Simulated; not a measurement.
# WRb2Br6, PBE: a self-consistent calculation at fixed positions

Program: an electronic-structure code (development build), plane waves with its own PAW datasets. The cell is a known structure type with other elements put in, at an estimated volume. It was generated, and needn't be a real material.

## Input

Lengths are in Å, energies in eV and positions fractional. Keys for the starting density, mixing and convergence are left out.

```yaml
crystal:
  lattice:
    - [0.0, 5.122916, 5.122916]
    - [5.122916, 0.0, 5.122916]
    - [5.122916, 5.122916, 0.0]
  atoms:
    - { symbol: W, position: [0.0, 0.0, 0.0] }
    - { symbol: Rb, position: [0.25, 0.25, 0.25] }
    - { symbol: Rb, position: [0.75, 0.75, 0.75] }
    - { symbol: Br, position: [0.237, 0.763, 0.763] }
    - { symbol: Br, position: [0.763, 0.237, 0.763] }
    - { symbol: Br, position: [0.763, 0.237, 0.237] }
    - { symbol: Br, position: [0.237, 0.763, 0.237] }
    - { symbol: Br, position: [0.763, 0.763, 0.237] }
    - { symbol: Br, position: [0.237, 0.237, 0.763] }
kpoints:
  mp_grid: { grid: [3, 3, 3], shift: [0.0, 0.0, 0.0] }
magnetization:
  spin_polarized: false
scf:
  occupations: { method: gaussian, width: 0.2135 }
  lower_state_search: "off"
hamiltonian:
  pseudopotentials: { kind: paw }
  xc: pbe
basis:
  ecutwfc: 420
```

## Result

- Free energy: -33627.3219 eV per cell, -3736.3691 eV per atom (its zero depends on the PAW datasets)
- Energy extrapolated to zero smearing: -33627.2312 eV per cell
- Valence electrons: 74
- k-points at the start of the run: 4
- Spin: not polarised

Electrons near each atom are the smooth valence density's integral over a sphere (radii in Å: W 1.40, Rb 1.40, Br 1.40). The spheres may overlap, only waves up to 11 Å⁻¹ are summed, and the values aren't ionic charges.

| Atom | Electrons |
|---|---|
| W 1 | 12.67 |
| Rb 2 | 7.45 |
| Rb 3 | 7.45 |
| Br 4 | 6.20 |
| Br 5 | 6.20 |
| Br 6 | 6.20 |
| Br 7 | 6.20 |
| Br 8 | 6.20 |
| Br 9 | 6.20 |

Long-wave Fourier components of the smooth valence density, as its integral over the cell times exp(-iG·r), in electrons:

| h k l | d, Å | Re | Im |
|---|---|---|---|
| 0 0 1 | 5.915 | 14.3 | 0.00 |
| 0 1 0 | 5.915 | 14.3 | 0.00 |
| 1 0 0 | 5.915 | 14.3 | 0.00 |
| 1 1 1 | 5.915 | 14.3 | 0.00 |
| 0 1 1 | 5.123 | 8.27 | 0.00 |
| 1 0 1 | 5.123 | 8.27 | 0.00 |
| 1 1 0 | 5.123 | 8.27 | 0.00 |
| 0 1 -1 | 3.622 | 11.4 | 0.00 |
| 1 0 -1 | 3.622 | 11.4 | 0.00 |
| 1 1 2 | 3.622 | 11.4 | 0.00 |
| 1 2 1 | 3.622 | 11.4 | 0.00 |
| 1 -1 0 | 3.622 | 11.4 | 0.00 |
| 2 1 1 | 3.622 | 11.4 | 0.00 |
| 0 1 2 | 3.089 | 7.03 | 0.00 |

This state isn't known to be the ground state.
